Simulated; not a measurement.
# SnSe2, r2SCAN: a self-consistent calculation at fixed positions

Program: an electronic-structure code (development build), plane waves with its own PAW datasets. The cell matches entry 1548807 of the Crystallography Open Database, at 1.043 times its volume per atom.

## Input

Lengths are in Å, energies in eV and positions fractional. Keys for the starting density, mixing and convergence are left out.

```yaml
crystal:
  lattice:
    - [3.8643883, 0.0, 0.0]
    - [-1.93219415, 3.34665558, 0.0]
    - [0.0, 0.0, 6.22195922]
  atoms:
    - { symbol: Sn, position: [0.0, 0.0, 0.0] }
    - { symbol: Se, position: [0.3333, 0.6667, 0.249] }
    - { symbol: Se, position: [0.6667, 0.3333, 0.751] }
kpoints:
  mp_grid: { grid: [5, 5, 3], shift: [0.0, 0.0, 0.0] }
magnetization:
  spin_polarized: false
scf:
  occupations: { method: gaussian, width: 0.1491 }
  lower_state_search: "off"
hamiltonian:
  pseudopotentials: { kind: paw }
  xc: r2scan
basis:
  ecutwfc: 500
```

## Result

- Free energy: -16996.1331 eV per cell, -5665.3777 eV per atom (its zero depends on the PAW datasets)
- Energy extrapolated to zero smearing: -16996.1331 eV per cell
- Valence electrons: 46
- k-points at the start of the run: 24
- Spin: not polarised

Electrons near each atom are the smooth valence density's integral over a sphere (radii in Å: Sn 1.40, Se 1.40). The spheres may overlap, only waves up to 11 Å⁻¹ are summed, and the values aren't ionic charges.

| Atom | Electrons |
|---|---|
| Sn 1 | 12.15 |
| Se 2 | 15.02 |
| Se 3 | 15.02 |

Long-wave Fourier components of the smooth valence density, as its integral over the cell times exp(-iG·r), in electrons:

| h k l | d, Å | Re | Im |
|---|---|---|---|
| 0 0 1 | 6.222 | 12.1 | 0.00 |
| 1 -1 0 | 3.347 | -2.85 | 0.00 |
| 1 0 0 | 3.347 | -2.84 | 0.00 |
| 0 1 0 | 3.347 | -2.84 | 0.00 |
| 0 0 2 | 3.111 | -13.9 | 0.00 |
| 1 -1 1 | 2.947 | 26.6 | 0.00 |
| 1 -1 -1 | 2.947 | -10.8 | 0.00 |
| 1 0 1 | 2.947 | -10.8 | 0.00 |
| 1 0 -1 | 2.947 | 26.6 | 0.00 |
| 0 1 1 | 2.947 | 26.6 | 0.00 |
| 0 1 -1 | 2.947 | -10.8 | 0.00 |
| 1 -1 2 | 2.279 | 15.2 | 0.00 |
| 1 -1 -2 | 2.279 | 14.7 | 0.00 |
| 1 0 2 | 2.279 | 14.7 | 0.00 |

This state isn't known to be the ground state.
